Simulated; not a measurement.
# EuRbO2, PBE: a self-consistent calculation at fixed positions

Program: an electronic-structure code (development build), plane waves with its own PAW datasets. The cell matches entry 1534331 of the Crystallography Open Database, at 0.980 times its volume per atom.

## Input

Lengths are in Å, energies in eV and positions fractional. Keys for the starting density, mixing and convergence are left out.

```yaml
crystal:
  lattice:
    - [3.547508, 0.0, 0.0]
    - [-1.773754, 3.07224, 0.0]
    - [-1.773754, 1.02408, 6.465364]
  atoms:
    - { symbol: Eu, position: [0.5, 0.5, 0.5] }
    - { symbol: Rb, position: [0.0, 0.0, 0.0] }
    - { symbol: O, position: [0.22, 0.78, 0.66] }
    - { symbol: O, position: [0.78, 0.22, 0.34] }
kpoints:
  mp_grid: { grid: [6, 6, 3], shift: [0.0, 0.0, 0.0] }
magnetization:
  spin_polarized: false
scf:
  occupations: { method: fermi_dirac }
  lower_state_search: "off"
hamiltonian:
  pseudopotentials: { kind: paw }
  xc: pbe
basis:
  ecutwfc: 420
```

## Result

- Free energy: -13166.9870 eV per cell, -3291.7467 eV per atom (its zero depends on the PAW datasets)
- Energy extrapolated to zero smearing: -13166.6301 eV per cell
- Valence electrons: 38
- k-points at the start of the run: 34
- Spin: not polarised

Electrons near each atom are the smooth valence density's integral over a sphere (radii in Å: Eu 1.40, Rb 1.40, O 0.95). The spheres may overlap, only waves up to 11 Å⁻¹ are summed, and the values aren't ionic charges.

| Atom | Electrons |
|---|---|
| Eu 1 | 14.99 |
| Rb 2 | 7.51 |
| O 3 | 5.66 |
| O 4 | 5.66 |

Long-wave Fourier components of the smooth valence density, as its integral over the cell times exp(-iG·r), in electrons:

| h k l | d, Å | Re | Im |
|---|---|---|---|
| 0 0 1 | 6.465 | -13.6 | 0.00 |
| 0 0 2 | 3.233 | 10.7 | 0.00 |
| 0 1 0 | 3.034 | -3.73 | 0.00 |
| 1 0 0 | 3.034 | -3.73 | 0.00 |
| 1 -1 -1 | 3.034 | -3.73 | 0.00 |
| 0 1 1 | 2.929 | 5.08 | 0.00 |
| 1 0 -1 | 2.929 | 5.08 | 0.00 |
| 1 -1 0 | 2.929 | 5.08 | 0.00 |
| 0 1 -1 | 2.595 | 17.7 | 0.00 |
| 1 0 1 | 2.595 | 17.7 | 0.00 |
| 1 -1 -2 | 2.595 | 17.7 | 0.00 |
| 0 1 2 | 2.408 | 1.35 | 0.00 |
| 1 -1 1 | 2.408 | 1.35 | 0.00 |
| 1 0 -2 | 2.408 | 1.35 | 0.00 |

This state isn't known to be the ground state.
